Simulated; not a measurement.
# Ge2Ga2Se4, r2SCAN: a self-consistent calculation at fixed positions

Program: an electronic-structure code (development build), plane waves with its own PAW datasets. The cell is a known structure type with other elements put in, then strained and with its atoms displaced. It was generated, and needn't be a real material.

## Input

Lengths are in Å, energies in eV and positions fractional. Keys for the starting density, mixing and convergence are left out.

```yaml
crystal:
  lattice:
    - [-0.008692, 5.597284, 0.025974]
    - [5.534538, -0.008692, 0.001862]
    - [2.7611, 2.768861, -5.458954]
  atoms:
    - { symbol: Ge, position: [0.986166, 0.993303, 0.009362] }
    - { symbol: Ge, position: [0.75564, 0.241185, 0.509504] }
    - { symbol: Ga, position: [0.502371, 0.508553, 0.005569] }
    - { symbol: Ga, position: [0.257366, 0.770982, 0.502585] }
    - { symbol: Se, position: [0.371472, 0.423473, 0.727446] }
    - { symbol: Se, position: [0.586263, 0.12135, 0.248573] }
    - { symbol: Se, position: [0.873403, 0.870082, 0.73719] }
    - { symbol: Se, position: [0.14708, 0.635875, 0.241275] }
kpoints:
  mp_grid: { grid: [4, 4, 4], shift: [0.0, 0.0, 0.5] }
magnetization:
  spin_polarized: false
scf:
  occupations: { method: fermi_dirac, width: 0.1384 }
  lower_state_search: "off"
hamiltonian:
  pseudopotentials: { kind: paw }
  xc: r2scan
basis:
  ecutwfc: 500
```

## Result

- Free energy: -38095.4827 eV per cell, -4761.9353 eV per atom (its zero depends on the PAW datasets)
- Energy extrapolated to zero smearing: -38095.3594 eV per cell
- Valence electrons: 118
- k-points at the start of the run: 32
- Spin: not polarised

Electrons near each atom are the smooth valence density's integral over a sphere (radii in Å: Ge 1.40, Ga 1.40, Se 1.40). The spheres may overlap, only waves up to 11 Å⁻¹ are summed, and the values aren't ionic charges.

| Atom | Electrons |
|---|---|
| Ge 1 | 12.98 |
| Ge 2 | 13.04 |
| Ga 3 | 12.37 |
| Ga 4 | 12.66 |
| Se 5 | 15.34 |
| Se 6 | 15.43 |
| Se 7 | 15.40 |
| Se 8 | 15.31 |

Long-wave Fourier components of the smooth valence density, as its integral over the cell times exp(-iG·r), in electrons:

| h k l | d, Å | Re | Im |
|---|---|---|---|
| 0 0 1 | 5.473 | -2.24 | -0.37 |
| 1 0 0 | 5.002 | -2.69 | -1.98 |
| 1 0 1 | 4.965 | -2.44 | 3.79 |
| 0 1 0 | 4.940 | 1.07 | 4.65 |
| 0 1 1 | 4.938 | -2.95 | -1.30 |
| 1 -1 0 | 3.942 | -0.28 | 2.94 |
| 1 1 1 | 3.929 | -0.30 | 3.88 |
| 1 -1 -1 | 3.208 | 40.5 | -42.5 |
| 1 1 0 | 3.203 | 40.5 | 43.4 |
| 1 -1 1 | 3.189 | 30.3 | 42.8 |
| 1 1 2 | 3.181 | 42.6 | -48.6 |
| 1 0 -1 | 3.070 | 4.86 | -2.36 |
| 0 1 -1 | 3.047 | 1.19 | 5.17 |
| 0 1 2 | 3.045 | 3.40 | -1.84 |

This state isn't known to be the ground state.
